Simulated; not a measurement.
# CH4, r2SCAN: a self-consistent calculation at fixed positions

Program: an electronic-structure code (development build), plane waves with its own PAW datasets. The system is an isolated atom, molecule or cluster in a periodic box.

## Input

Lengths are in Å, energies in eV and positions fractional. Keys for the starting density, mixing and convergence are left out.

```yaml
crystal:
  lattice:
    - [13.565308, 0.0, 0.0]
    - [0.0, 13.54639, 0.0]
    - [0.0, 0.0, 13.176269]
  atoms:
    - { symbol: C, position: [0.49574421, 0.500706675, 0.495951172] }
    - { symbol: H, position: [0.484199449, 0.562794189, 0.550513113] }
    - { symbol: H, position: [0.52607108, 0.437205811, 0.538203876] }
    - { symbol: H, position: [0.563403915, 0.523164545, 0.449486887] }
    - { symbol: H, position: [0.436596085, 0.487848536, 0.455559473] }
kpoints:
  mp_grid: { grid: [1, 1, 1], shift: [0.0, 0.0, 0.0] }
magnetization:
  spin_polarized: false
scf:
  occupations: { method: fixed }
  lower_state_search: "off"
hamiltonian:
  pseudopotentials: { kind: paw }
  xc: r2scan
basis:
  ecutwfc: 500
```

## Result

- Free energy: -316.3226 eV per cell, -63.2645 eV per atom (its zero depends on the PAW datasets)
- Valence electrons: 8
- k-points at the start of the run: 1
- Spin: not polarised

Electrons near each atom are the smooth valence density's integral over a sphere (radii in Å: C 1.06, H 0.66). The spheres may overlap, only waves up to 11 Å⁻¹ are summed, and the values aren't ionic charges.

| Atom | Electrons |
|---|---|
| C 1 | 4.63 |
| H 2 | 0.84 |
| H 3 | 0.86 |
| H 4 | 0.81 |
| H 5 | 1.03 |

Long-wave Fourier components of the smooth valence density, as its integral over the cell times exp(-iG·r), in electrons:

| h k l | d, Å | Re | Im |
|---|---|---|---|
| 1 0 0 | 13.565 | -7.65 | -0.04 |
| 0 1 0 | 13.546 | -7.65 | 0.09 |
| 0 0 1 | 13.176 | -7.64 | -0.14 |
| 1 1 0 | 9.585 | 7.33 | -0.03 |
| 1 -1 0 | 9.585 | 7.31 | 0.13 |
| 1 0 1 | 9.452 | 7.32 | 0.15 |
| 1 0 -1 | 9.452 | 7.29 | -0.05 |
| 0 1 1 | 9.445 | 7.31 | 0.09 |
| 0 1 -1 | 9.445 | 7.31 | -0.24 |
| 1 1 1 | 7.751 | -7.01 | -0.07 |
| 1 1 -1 | 7.751 | -7.00 | 0.10 |
| 1 -1 1 | 7.751 | -6.99 | -0.29 |
| 1 -1 -1 | 7.751 | -6.97 | 0.05 |
| 2 0 0 | 6.783 | 6.69 | 0.09 |

This state isn't known to be the ground state.
